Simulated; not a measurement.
# Sb4Cu2La2, a composed functional: a self-consistent calculation at fixed positions

Program: an electronic-structure code (development build), plane waves with its own PAW datasets. The cell is disordered. It was generated, and needn't be a real material.

## Input

Lengths are in Å, energies in eV and positions fractional. Keys for the starting density, mixing and convergence are left out.

```yaml
crystal:
  lattice:
    - [5.887693, 0.542972, 0.068572]
    - [0.230994, 5.658961, 0.418247]
    - [0.889481, 0.184185, 6.307392]
  atoms:
    - { symbol: Sb, position: [0.063755, 0.435891, 0.182184] }
    - { symbol: Sb, position: [0.212331, 0.473998, 0.641463] }
    - { symbol: Cu, position: [0.642288, 0.028617, 0.365632] }
    - { symbol: Cu, position: [0.666282, 0.551972, 0.432227] }
    - { symbol: La, position: [0.602963, 0.318967, 0.940547] }
    - { symbol: La, position: [0.150033, 0.942159, 0.02736] }
    - { symbol: Sb, position: [0.991338, 0.092833, 0.577357] }
    - { symbol: Sb, position: [0.639495, 0.830256, 0.758207] }
kpoints:
  mp_grid: { grid: [3, 3, 3], shift: [0.0, 0.5, 0.0] }
magnetization:
  spin_polarized: false
scf:
  occupations: { method: fermi_dirac, width: 0.0323 }
  lower_state_search: "off"
hamiltonian:
  pseudopotentials: { kind: paw }
  xc: { exchange: pbe, correlation: pbe }
basis:
  ecutwfc: 420
```

## Result

- Free energy: -51688.9574 eV per cell, -6461.1197 eV per atom (its zero depends on the PAW datasets)
- Energy extrapolated to zero smearing: -51688.9478 eV per cell
- Valence electrons: 120
- k-points at the start of the run: 14
- Spin: not polarised

Electrons near each atom are the smooth valence density's integral over a sphere (radii in Å: Sb 1.40, Cu 1.40, La 1.40). The spheres may overlap, only waves up to 11 Å⁻¹ are summed, and the values aren't ionic charges.

| Atom | Electrons |
|---|---|
| Sb 1 | 13.25 |
| Sb 2 | 13.05 |
| Cu 3 | 18.34 |
| Cu 4 | 18.32 |
| La 5 | 8.30 |
| La 6 | 8.29 |
| Sb 7 | 13.23 |
| Sb 8 | 13.32 |

Long-wave Fourier components of the smooth valence density, as its integral over the cell times exp(-iG·r), in electrons:

| h k l | d, Å | Re | Im |
|---|---|---|---|
| 0 0 1 | 6.272 | -25.4 | -1.63 |
| 1 0 0 | 5.802 | -2.31 | 20.4 |
| 0 1 0 | 5.606 | -2.71 | -4.76 |
| 1 0 1 | 4.594 | 14.4 | -19.4 |
| 0 1 1 | 4.378 | -5.59 | 2.22 |
| 1 1 0 | 4.294 | -10.7 | 0.40 |
| 0 1 -1 | 4.007 | 8.29 | -3.48 |
| 1 0 -1 | 3.988 | -3.00 | -17.2 |
| 1 1 1 | 3.868 | 0.53 | 8.61 |
| 1 -1 0 | 3.812 | 4.44 | 23.2 |
| 1 -1 1 | 3.305 | -19.8 | 2.14 |
| 1 1 -1 | 3.289 | 0.30 | -2.53 |
| 1 -1 -1 | 3.212 | -3.02 | -28.8 |
| 0 0 2 | 3.136 | 3.16 | 4.83 |

This state isn't known to be the ground state.
